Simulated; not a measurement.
# Dy2Cl2O4H4, r2SCAN: a self-consistent calculation at fixed positions

Program: an electronic-structure code (development build), plane waves with its own PAW datasets. The cell is strained, with displaced atoms. It was generated, and needn't be a real material.

## Input

Lengths are in Å, energies in eV and positions fractional. Keys for the starting density, mixing and convergence are left out.

```yaml
crystal:
  lattice:
    - [6.108546, -0.018505, 0.043001]
    - [-0.010892, 3.684501, 0.003818]
    - [-1.975763, 0.012706, 6.221098]
  atoms:
    - { symbol: Dy, position: [0.305887, 0.232979, 0.119507] }
    - { symbol: Dy, position: [0.705022, 0.737576, 0.896342] }
    - { symbol: Cl, position: [0.235454, 0.725263, 0.45446] }
    - { symbol: Cl, position: [0.763235, 0.284837, 0.576445] }
    - { symbol: O, position: [0.103566, 0.761872, 0.916191] }
    - { symbol: O, position: [0.908675, 0.232781, 0.083837] }
    - { symbol: H, position: [0.127572, 0.743492, 0.780004] }
    - { symbol: H, position: [0.87757, 0.239606, 0.22264] }
    - { symbol: O, position: [0.533038, 0.774911, 0.163595] }
    - { symbol: O, position: [0.453011, 0.252299, 0.844623] }
    - { symbol: H, position: [0.643471, 0.736531, 0.29147] }
    - { symbol: H, position: [0.333385, 0.243225, 0.690359] }
kpoints:
  mp_grid: { grid: [3, 5, 3], shift: [0.5, 0.0, 0.5] }
magnetization:
  spin_polarized: false
scf:
  occupations: { method: fermi_dirac }
  lower_state_search: standard
hamiltonian:
  pseudopotentials: { kind: paw }
  xc: r2scan
basis:
  ecutwfc: 500
```

## Result

- Free energy: -25747.1218 eV per cell, -2145.5935 eV per atom (its zero depends on the PAW datasets)
- Energy extrapolated to zero smearing: -25746.8671 eV per cell
- Valence electrons: 82
- k-points at the start of the run: 23
- Spin: not polarised

Electrons near each atom are the smooth valence density's integral over a sphere (radii in Å: Dy 1.40, Cl 1.28, O 0.95, H 0.66). The spheres may overlap, only waves up to 11 Å⁻¹ are summed, and the values aren't ionic charges.

| Atom | Electrons |
|---|---|
| Dy 1 | 17.85 |
| Dy 2 | 17.78 |
| Cl 3 | 6.26 |
| Cl 4 | 6.26 |
| O 5 | 5.93 |
| O 6 | 5.90 |
| H 7 | 1.12 |
| H 8 | 1.02 |
| O 9 | 6.02 |
| O 10 | 5.87 |
| H 11 | 1.20 |
| H 12 | 0.84 |

Long-wave Fourier components of the smooth valence density, as its integral over the cell times exp(-iG·r), in electrons:

| h k l | d, Å | Re | Im |
|---|---|---|---|
| 0 0 1 | 6.235 | 31.1 | -0.38 |
| 1 0 0 | 5.835 | -11.0 | -0.58 |
| 1 0 -1 | 5.075 | 10.4 | -0.25 |
| 1 0 1 | 3.743 | -19.4 | 2.11 |
| 0 1 0 | 3.684 | 0.36 | 0.08 |
| 0 1 1 | 3.175 | -8.17 | -2.15 |
| 0 1 -1 | 3.169 | 13.4 | 2.96 |
| 1 0 -2 | 3.167 | 19.0 | 0.70 |
| 1 -1 0 | 3.123 | 13.9 | -2.79 |
| 0 0 2 | 3.117 | 8.58 | -1.33 |
| 1 1 0 | 3.108 | -14.3 | -1.71 |
| 2 0 -1 | 3.006 | -11.9 | 2.36 |
| 1 -1 -1 | 2.990 | 13.3 | -1.45 |
| 1 1 -1 | 2.973 | -13.9 | -3.15 |

This state isn't known to be the ground state.
